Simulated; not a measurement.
# Cr2O2Cl2, r2SCAN: a self-consistent calculation at fixed positions

Program: an electronic-structure code (development build), plane waves with its own PAW datasets. The cell is a known structure type with other elements put in, then strained and with its atoms displaced. It was generated, and needn't be a real material.

## Input

Lengths are in Å, energies in eV and positions fractional. Keys for the starting density, mixing and convergence are left out.

```yaml
crystal:
  lattice:
    - [3.758829, -0.003255, 0.002215]
    - [-0.002724, 3.156215, 0.040066]
    - [0.004793, 0.103636, 8.242693]
  atoms:
    - { symbol: Cr, position: [0.263001, 0.241198, 0.100204], spin: 3.0 }
    - { symbol: Cr, position: [0.748995, 0.754045, 0.907191], spin: -3.0 }
    - { symbol: O, position: [0.238878, 0.766599, 0.973871], spin: 0.0 }
    - { symbol: O, position: [0.747808, 0.253803, 0.038003], spin: 0.0 }
    - { symbol: Cl, position: [0.253174, 0.756025, 0.315949], spin: 0.0 }
    - { symbol: Cl, position: [0.736197, 0.253764, 0.687831], spin: 0.0 }
kpoints:
  mp_grid: { grid: [5, 6, 3], shift: [0.0, 0.0, 0.0] }
magnetization:
  spin_polarized: true
scf:
  occupations: { method: fermi_dirac, width: 0.1446 }
hamiltonian:
  pseudopotentials: { kind: paw }
  xc: r2scan
basis:
  ecutwfc: 500
```

## Result

- Free energy: -10075.8210 eV per cell, -1679.3035 eV per atom (its zero depends on the PAW datasets)
- Energy extrapolated to zero smearing: -10075.8203 eV per cell
- Valence electrons: 54
- k-points at the start of the run: 46
- Spin: collinear
- Total spin moment of the cell: about 0.0 μB

Electrons near each atom are the smooth valence density's integral over a sphere (radii in Å: Cr 1.40, O 0.95, Cl 1.28). The spheres may overlap, only waves up to 11 Å⁻¹ are summed, and the values aren't ionic charges. The spin moments are the program's own, from other spheres that don't overlap.

| Atom | Electrons | Spin moment, μB |
|---|---|---|
| Cr 1 | 14.26 | 2.27 |
| Cr 2 | 14.10 | -2.31 |
| O 3 | 5.90 | 0.01 |
| O 4 | 5.89 | 0.00 |
| Cl 5 | 6.27 | 0.01 |
| Cl 6 | 6.25 | -0.01 |

Long-wave Fourier components of the smooth valence density, as its integral over the cell times exp(-iG·r), in electrons:

| h k l | d, Å | Re | Im |
|---|---|---|---|
| 0 0 1 | 8.241 | 27.6 | -0.86 |
| 0 0 2 | 4.120 | 10.3 | -0.91 |
| 1 0 0 | 3.759 | -1.12 | 0.02 |
| 1 0 1 | 3.421 | -17.3 | 0.59 |
| 1 0 -1 | 3.418 | 16.7 | 0.06 |
| 0 1 0 | 3.155 | 1.23 | -0.02 |
| 0 1 1 | 2.972 | -4.92 | -0.05 |
| 0 1 -1 | 2.922 | 6.82 | 0.48 |
| 1 0 2 | 2.779 | -8.60 | 1.33 |
| 1 0 -2 | 2.775 | 9.05 | -0.45 |
| 0 0 3 | 2.747 | 8.37 | -0.69 |
| 0 1 2 | 2.536 | -21.8 | 1.08 |
| 0 1 -2 | 2.475 | 22.2 | 0.94 |
| 1 -1 0 | 2.419 | 3.53 | -1.97 |

This state isn't known to be the ground state.
